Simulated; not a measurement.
# Ga2Rb2S4, a composed functional: a self-consistent calculation at fixed positions

Program: an electronic-structure code (development build), plane waves with its own PAW datasets. The cell is a known structure type with other elements put in, at an estimated volume. It was generated, and needn't be a real material.

## Input

Lengths are in Å, energies in eV and positions fractional. Keys for the starting density, mixing and convergence are left out.

```yaml
crystal:
  lattice:
    - [3.69336, 6.074553, 0.0]
    - [3.69336, -6.074553, 0.0]
    - [2.294448, 0.0, -5.405372]
  atoms:
    - { symbol: Ga, position: [0.9967, 0.0033, 0.75] }
    - { symbol: Ga, position: [0.0033, 0.9967, 0.25] }
    - { symbol: Rb, position: [0.3547, 0.6453, 0.75] }
    - { symbol: Rb, position: [0.6453, 0.3547, 0.25] }
    - { symbol: S, position: [0.28, 0.08, 0.908] }
    - { symbol: S, position: [0.92, 0.72, 0.592] }
    - { symbol: S, position: [0.72, 0.92, 0.092] }
    - { symbol: S, position: [0.08, 0.28, 0.408] }
kpoints:
  mp_grid: { grid: [3, 3, 4], shift: [0.0, 0.0, 0.5] }
magnetization:
  spin_polarized: false
scf:
  occupations: { method: gaussian, width: 0.101 }
  lower_state_search: "off"
hamiltonian:
  pseudopotentials: { kind: paw }
  xc: { exchange: r2scan, correlation: pbe }
basis:
  ecutwfc: 500
```

## Result

- Free energy: -17768.2516 eV per cell, -2221.0314 eV per atom (its zero depends on the PAW datasets)
- Energy extrapolated to zero smearing: -17768.2516 eV per cell
- Valence electrons: 68
- k-points at the start of the run: 12
- Spin: not polarised

Electrons near each atom are the smooth valence density's integral over a sphere (radii in Å: Ga 1.40, Rb 1.40, S 1.32). The spheres may overlap, only waves up to 11 Å⁻¹ are summed, and the values aren't ionic charges.

| Atom | Electrons |
|---|---|
| Ga 1 | 12.43 |
| Ga 2 | 12.43 |
| Rb 3 | 7.44 |
| Rb 4 | 7.44 |
| S 5 | 5.44 |
| S 6 | 5.44 |
| S 7 | 5.44 |
| S 8 | 5.44 |

Long-wave Fourier components of the smooth valence density, as its integral over the cell times exp(-iG·r), in electrons:

| h k l | d, Å | Re | Im |
|---|---|---|---|
| 1 -1 0 | 6.075 | 25.8 | 0.00 |
| 1 0 0 | 5.933 | 21.3 | 0.00 |
| 0 1 0 | 5.933 | 21.3 | 0.00 |
| 1 0 1 | 4.917 | 3.88 | 0.00 |
| 0 1 1 | 4.917 | -3.88 | 0.00 |
| 1 -1 1 | 4.038 | -3.42 | 0.00 |
| 1 -1 -1 | 4.038 | 3.42 | 0.00 |
| 2 -1 0 | 3.479 | 26.5 | 0.00 |
| 1 -2 0 | 3.479 | 26.5 | 0.00 |
| 0 1 -1 | 3.453 | 15.1 | 0.00 |
| 1 0 -1 | 3.453 | -15.1 | 0.00 |
| 1 1 0 | 3.400 | 20.8 | 0.00 |
| 2 -1 1 | 3.235 | -3.59 | 0.00 |
| 1 -2 -1 | 3.235 | 3.59 | 0.00 |

This state isn't known to be the ground state.
